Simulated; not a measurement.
# HgTlCs4Se4, PBE: a self-consistent calculation at fixed positions

Program: an electronic-structure code (development build), plane waves with its own PAW datasets. The cell is a crystal's, with a point defect. It was generated, and needn't be a real material.

## Input

Lengths are in Å, energies in eV and positions fractional. Keys for the starting density, mixing and convergence are left out.

```yaml
crystal:
  lattice:
    - [8.265698, -0.080408, -0.084108]
    - [-0.101484, 10.05482, -0.180225]
    - [-0.048413, -0.082194, 4.527834]
  atoms:
    - { symbol: Hg, position: [0.48859, 0.497751, 0.990666] }
    - { symbol: Tl, position: [0.005671, 0.988446, 0.001215] }
    - { symbol: Cs, position: [0.400508, 0.829018, 0.480796] }
    - { symbol: Cs, position: [0.598791, 0.179884, 0.53424] }
    - { symbol: Cs, position: [0.882467, 0.676694, 0.51538] }
    - { symbol: Cs, position: [0.111886, 0.335072, 0.510229] }
    - { symbol: Se, position: [0.237717, 0.604625, 0.991584] }
    - { symbol: Se, position: [0.759291, 0.384267, 0.028465] }
    - { symbol: Se, position: [0.721595, 0.912118, 0.000236] }
    - { symbol: Se, position: [0.274123, 0.095836, 0.000122] }
kpoints:
  mp_grid: { grid: [2, 2, 4], shift: [0.5, 0.5, 0.0] }
magnetization:
  spin_polarized: false
scf:
  occupations: { method: fermi_dirac }
  lower_state_search: "off"
hamiltonian:
  pseudopotentials: { kind: paw }
  xc: pbe
basis:
  ecutwfc: 420
```

## Result

- Free energy: -69823.6921 eV per cell, -6982.3692 eV per atom (its zero depends on the PAW datasets)
- Energy extrapolated to zero smearing: -69823.6121 eV per cell
- Valence electrons: 133
- k-points at the start of the run: 8
- Spin: not polarised

Electrons near each atom are the smooth valence density's integral over a sphere (radii in Å: Hg 1.40, Tl 1.40, Cs 1.40, Se 1.40). The spheres may overlap, only waves up to 11 Å⁻¹ are summed, and the values aren't ionic charges.

| Atom | Electrons |
|---|---|
| Hg 1 | 18.68 |
| Tl 2 | 11.40 |
| Cs 3 | 6.72 |
| Cs 4 | 6.73 |
| Cs 5 | 6.70 |
| Cs 6 | 6.70 |
| Se 7 | 15.12 |
| Se 8 | 15.01 |
| Se 9 | 15.05 |
| Se 10 | 15.04 |

Long-wave Fourier components of the smooth valence density, as its integral over the cell times exp(-iG·r), in electrons:

| h k l | d, Å | Re | Im |
|---|---|---|---|
| 0 1 0 | 10.048 | -5.23 | -0.80 |
| 1 0 0 | 8.263 | -10.7 | -1.61 |
| 1 -1 0 | 6.447 | 11.0 | 0.54 |
| 1 1 0 | 6.319 | 15.3 | 3.11 |
| 0 2 0 | 5.024 | 29.8 | 2.65 |
| 0 0 1 | 4.525 | 57.8 | 0.51 |
| 1 -2 0 | 4.332 | 32.3 | -3.47 |
| 1 2 0 | 4.255 | -46.2 | -2.13 |
| 0 1 -1 | 4.183 | -3.50 | -0.76 |
| 2 0 0 | 4.131 | -22.2 | 0.41 |
| 0 1 1 | 4.071 | -4.76 | -0.78 |
| 1 0 -1 | 4.005 | -10.2 | -0.86 |
| 1 0 1 | 3.933 | -6.18 | -2.45 |
| 2 -1 0 | 3.849 | 2.86 | -3.92 |

This state isn't known to be the ground state.
